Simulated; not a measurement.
# CsS, PBE: a self-consistent calculation at fixed positions

Program: an electronic-structure code (development build), plane waves with its own PAW datasets. The cell is a known structure type with other elements put in, then strained and with its atoms displaced. It was generated, and needn't be a real material.

## Input

Lengths are in Å, energies in eV and positions fractional. Keys for the starting density, mixing and convergence are left out.

```yaml
crystal:
  lattice:
    - [0.02809, 3.428732, 3.435165]
    - [3.439324, 0.019776, 3.44348]
    - [3.456047, 3.453769, 0.003053]
  atoms:
    - { symbol: Cs, position: [0.983137, 0.070581, 0.024621] }
    - { symbol: S, position: [0.519844, 0.479189, 0.415815] }
kpoints:
  mp_grid: { grid: [5, 5, 5], shift: [0.0, 0.0, 0.5] }
magnetization:
  spin_polarized: false
scf:
  occupations: { method: fermi_dirac }
  lower_state_search: "off"
hamiltonian:
  pseudopotentials: { kind: paw }
  xc: pbe
basis:
  ecutwfc: 420
```

## Result

- Free energy: -6573.0488 eV per cell, -3286.5244 eV per atom (its zero depends on the PAW datasets)
- Energy extrapolated to zero smearing: -6572.9704 eV per cell
- Valence electrons: 15
- k-points at the start of the run: 63
- Spin: not polarised

Electrons near each atom are the smooth valence density's integral over a sphere (radii in Å: Cs 1.40, S 1.32). The spheres may overlap, only waves up to 11 Å⁻¹ are summed, and the values aren't ionic charges.

| Atom | Electrons |
|---|---|
| Cs 1 | 6.71 |
| S 2 | 5.11 |

Long-wave Fourier components of the smooth valence density, as its integral over the cell times exp(-iG·r), in electrons:

| h k l | d, Å | Re | Im |
|---|---|---|---|
| 1 1 1 | 3.985 | 0.81 | -4.17 |
| 0 0 1 | 3.980 | 1.27 | -2.66 |
| 0 1 0 | 3.955 | 0.37 | -2.48 |
| 1 0 0 | 3.942 | 0.77 | 0.97 |
| 1 1 0 | 3.438 | 6.82 | -1.24 |
| 0 1 1 | 3.433 | 5.79 | -0.05 |
| 1 0 1 | 3.431 | 6.76 | 1.09 |
| 1 1 2 | 2.443 | 2.14 | 0.42 |
| 1 2 1 | 2.433 | 2.26 | -0.34 |
| 0 1 -1 | 2.430 | 3.03 | -1.08 |
| 2 1 1 | 2.427 | 2.95 | -0.01 |
| 1 0 -1 | 2.425 | 2.88 | -0.57 |
| 1 -1 0 | 2.411 | 2.93 | 0.43 |
| 1 2 2 | 2.080 | 0.05 | -1.66 |

This state isn't known to be the ground state.
